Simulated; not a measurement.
# BSnSc3, PBE: a self-consistent calculation at fixed positions

Program: an electronic-structure code (development build), plane waves with its own PAW datasets. The cell is a known structure type with other elements put in, at an estimated volume. It was generated, and needn't be a real material.

## Input

Lengths are in Å, energies in eV and positions fractional. Keys for the starting density, mixing and convergence are left out.

```yaml
crystal:
  lattice:
    - [4.542417, 0.0, 0.0]
    - [0.0, 4.542417, 0.0]
    - [0.0, 0.0, 4.542417]
  atoms:
    - { symbol: B, position: [0.5, 0.5, 0.5] }
    - { symbol: Sn, position: [0.0, 0.0, 0.0] }
    - { symbol: Sc, position: [0.0, 0.5, 0.5] }
    - { symbol: Sc, position: [0.5, 0.0, 0.5] }
    - { symbol: Sc, position: [0.5, 0.5, 0.0] }
kpoints:
  mp_grid: { grid: [4, 4, 4], shift: [0.5, 0.5, 0.5] }
magnetization:
  spin_polarized: false
scf:
  occupations: { method: fermi_dirac }
  lower_state_search: "off"
hamiltonian:
  pseudopotentials: { kind: paw }
  xc: pbe
basis:
  ecutwfc: 420
```

## Result

- Free energy: -12590.5088 eV per cell, -2518.1018 eV per atom (its zero depends on the PAW datasets)
- Energy extrapolated to zero smearing: -12590.4829 eV per cell
- Valence electrons: 50
- k-points at the start of the run: 4
- Spin: not polarised

Electrons near each atom are the smooth valence density's integral over a sphere (radii in Å: B 1.15, Sn 1.40, Sc 1.40). The spheres may overlap, only waves up to 11 Å⁻¹ are summed, and the values aren't ionic charges.

| Atom | Electrons |
|---|---|
| B 1 | 3.06 |
| Sn 2 | 12.36 |
| Sc 3 | 9.71 |
| Sc 4 | 9.71 |
| Sc 5 | 9.71 |

Long-wave Fourier components of the smooth valence density, as its integral over the cell times exp(-iG·r), in electrons:

| h k l | d, Å | Re | Im |
|---|---|---|---|
| 0 0 1 | 4.542 | 0.07 | 0.00 |
| 0 1 0 | 4.542 | 0.07 | 0.00 |
| 1 0 0 | 4.542 | 0.07 | 0.00 |
| 0 1 1 | 3.212 | 3.77 | 0.00 |
| 0 1 -1 | 3.212 | 3.77 | 0.00 |
| 1 0 1 | 3.212 | 3.77 | 0.00 |
| 1 0 -1 | 3.212 | 3.77 | 0.00 |
| 1 1 0 | 3.212 | 3.77 | 0.00 |
| 1 -1 0 | 3.212 | 3.77 | 0.00 |
| 1 1 1 | 2.623 | 22.8 | 0.00 |
| 1 1 -1 | 2.623 | 22.8 | 0.00 |
| 1 -1 1 | 2.623 | 22.8 | 0.00 |
| 1 -1 -1 | 2.623 | 22.8 | 0.00 |
| 0 0 2 | 2.271 | 21.2 | 0.00 |

This state isn't known to be the ground state.
